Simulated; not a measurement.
# TmTe, PBEsol with spin-orbit coupling: a self-consistent calculation at fixed positions

Program: an electronic-structure code (development build), plane waves with its own PAW datasets. The cell is a known structure type with other elements put in, at an estimated volume. It was generated, and needn't be a real material.

## Input

Lengths are in Å, energies in eV and positions fractional. Keys for the starting density, mixing and convergence are left out.

```yaml
crystal:
  lattice:
    - [0.0, 3.066539, 3.066539]
    - [3.066539, 0.0, 3.066539]
    - [3.066539, 3.066539, 0.0]
  atoms:
    - { symbol: Tm, position: [0.0, 0.0, 0.0], spin: 2, spin_axis: [0.70711, 0.70711, 0.0] }
    - { symbol: Te, position: [0.5, 0.5, 0.5] }
kpoints:
  mp_grid: { grid: [5, 5, 5], shift: [0.0, 0.0, 0.0] }
magnetization:
  noncollinear: true
  spin_orbit: true
scf:
  occupations: { method: fermi_dirac, width: 0.0338 }
hamiltonian:
  pseudopotentials: { kind: paw_fr }
  xc: pbesol
basis:
  ecutwfc: 420
```

## Result

- Free energy: -19717.6179 eV per cell, -9858.8090 eV per atom (its zero depends on the PAW datasets)
- Energy extrapolated to zero smearing: -19717.6014 eV per cell
- Valence electrons: 39
- k-points at the start of the run: 27
- Spin: spinor wavefunctions
- Total spin moment of the cell: about (0.6, 0.6, 0.0) μB

Electrons near each atom are the smooth valence density's integral over a sphere (radii in Å: Tm 1.40, Te 1.40). The spheres may overlap, only waves up to 11 Å⁻¹ are summed, and the values aren't ionic charges. The spin moments are the program's own, under a smooth weight round each atom that overlaps its neighbours', so an atom can show some of a neighbour's spin and they needn't add up to the total.

| Atom | Electrons | Spin moment (x, y, z), μB |
|---|---|---|
| Tm 1 | 20.88 | 0.59, 0.59, 0.00 |
| Te 2 | 14.24 | 0.00, 0.00, 0.00 |

Long-wave Fourier components of the smooth valence density, as its integral over the cell times exp(-iG·r), in electrons:

| h k l | d, Å | Re | Im |
|---|---|---|---|
| 0 0 1 | 3.541 | 6.42 | 0.00 |
| 0 1 0 | 3.541 | 6.42 | 0.00 |
| 1 0 0 | 3.541 | 6.42 | 0.00 |
| 1 1 1 | 3.541 | 6.42 | 0.00 |
| 0 1 1 | 3.067 | 25.6 | 0.00 |
| 1 0 1 | 3.067 | 25.6 | 0.00 |
| 1 1 0 | 3.067 | 25.6 | 0.00 |
| 1 2 1 | 2.168 | 19.2 | 0.00 |
| 2 1 1 | 2.168 | 19.2 | 0.00 |
| 0 1 -1 | 2.168 | 19.2 | 0.00 |
| 1 0 -1 | 2.168 | 19.2 | 0.00 |
| 1 1 2 | 2.168 | 19.2 | 0.00 |
| 1 -1 0 | 2.168 | 19.2 | 0.00 |
| 0 1 2 | 1.849 | 5.48 | 0.00 |

A later search on this cell and these settings reached a state 2.3 meV per atom lower, so the state above isn't the ground state. An open f shell has many self-consistent states, and a run often ends in a higher one.
